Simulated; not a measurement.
# CrF6Mg, a composed functional: a self-consistent calculation at fixed positions

Program: an electronic-structure code (development build), plane waves with its own PAW datasets. The cell is strained, with displaced atoms. It was generated, and needn't be a real material.

## Input

Lengths are in Å, energies in eV and positions fractional. Keys for the starting density, mixing and convergence are left out.

```yaml
crystal:
  lattice:
    - [5.054582, 0.001669, 0.003755]
    - [-2.525846, 4.375746, -0.002937]
    - [0.002268, -2.918769, 4.35311]
  atoms:
    - { symbol: Cr, position: [0.013721, 0.976133, 0.967965] }
    - { symbol: F, position: [0.264262, 0.901929, 0.741792] }
    - { symbol: F, position: [0.883676, 0.110247, 0.723554] }
    - { symbol: F, position: [0.631304, 0.518958, 0.761422] }
    - { symbol: F, position: [0.725259, 0.081981, 0.226621] }
    - { symbol: F, position: [0.121093, 0.86611, 0.186131] }
    - { symbol: F, position: [0.31717, 0.457438, 0.243432] }
    - { symbol: Mg, position: [0.478379, 0.010636, 0.498879] }
kpoints:
  mp_grid: { grid: [4, 5, 4], shift: [0.5, 0.5, 0.5] }
magnetization:
  spin_polarized: false
scf:
  occupations: { method: methfessel_paxton, width: 0.0148 }
  lower_state_search: "off"
hamiltonian:
  pseudopotentials: { kind: paw }
  xc:
    exchange: { pbe: { weight: 1.0, kappa: 0.826, mu: 0.2281 } }
    correlation: pbesol
basis:
  ecutwfc: 420
```

## Result

- Free energy: -10181.0240 eV per cell, -1272.6280 eV per atom (its zero depends on the PAW datasets)
- Energy extrapolated to zero smearing: -10181.0240 eV per cell
- Valence electrons: 66
- k-points at the start of the run: 40
- Spin: not polarised

Electrons near each atom are the smooth valence density's integral over a sphere (radii in Å: Cr 1.40, F 0.96, Mg 1.40). The spheres may overlap, only waves up to 11 Å⁻¹ are summed, and the values aren't ionic charges.

| Atom | Electrons |
|---|---|
| Cr 1 | 15.26 |
| F 2 | 6.79 |
| F 3 | 6.70 |
| F 4 | 6.75 |
| F 5 | 6.71 |
| F 6 | 6.80 |
| F 7 | 6.72 |
| Mg 8 | 10.20 |

Long-wave Fourier components of the smooth valence density, as its integral over the cell times exp(-iG·r), in electrons:

| h k l | d, Å | Re | Im |
|---|---|---|---|
| 0 0 1 | 4.352 | 5.40 | 2.58 |
| 1 0 0 | 4.153 | 3.67 | -3.14 |
| 0 1 -1 | 4.150 | 4.32 | 1.42 |
| 1 -1 0 | 4.147 | 4.14 | -3.13 |
| 1 -1 1 | 3.638 | 23.7 | 0.37 |
| 1 0 -1 | 3.635 | 23.3 | -2.13 |
| 0 1 0 | 3.635 | 24.5 | 1.19 |
| 1 0 1 | 2.618 | 10.4 | 0.34 |
| 0 1 -2 | 2.617 | 9.10 | 3.76 |
| 1 -1 -1 | 2.615 | 8.64 | -5.66 |
| 1 1 -1 | 2.528 | -1.76 | -3.04 |
| 2 -1 0 | 2.527 | 2.91 | 0.66 |
| 1 -2 1 | 2.526 | 2.83 | -0.59 |
| 1 -1 2 | 2.244 | -0.41 | -0.48 |

This state isn't known to be the ground state.
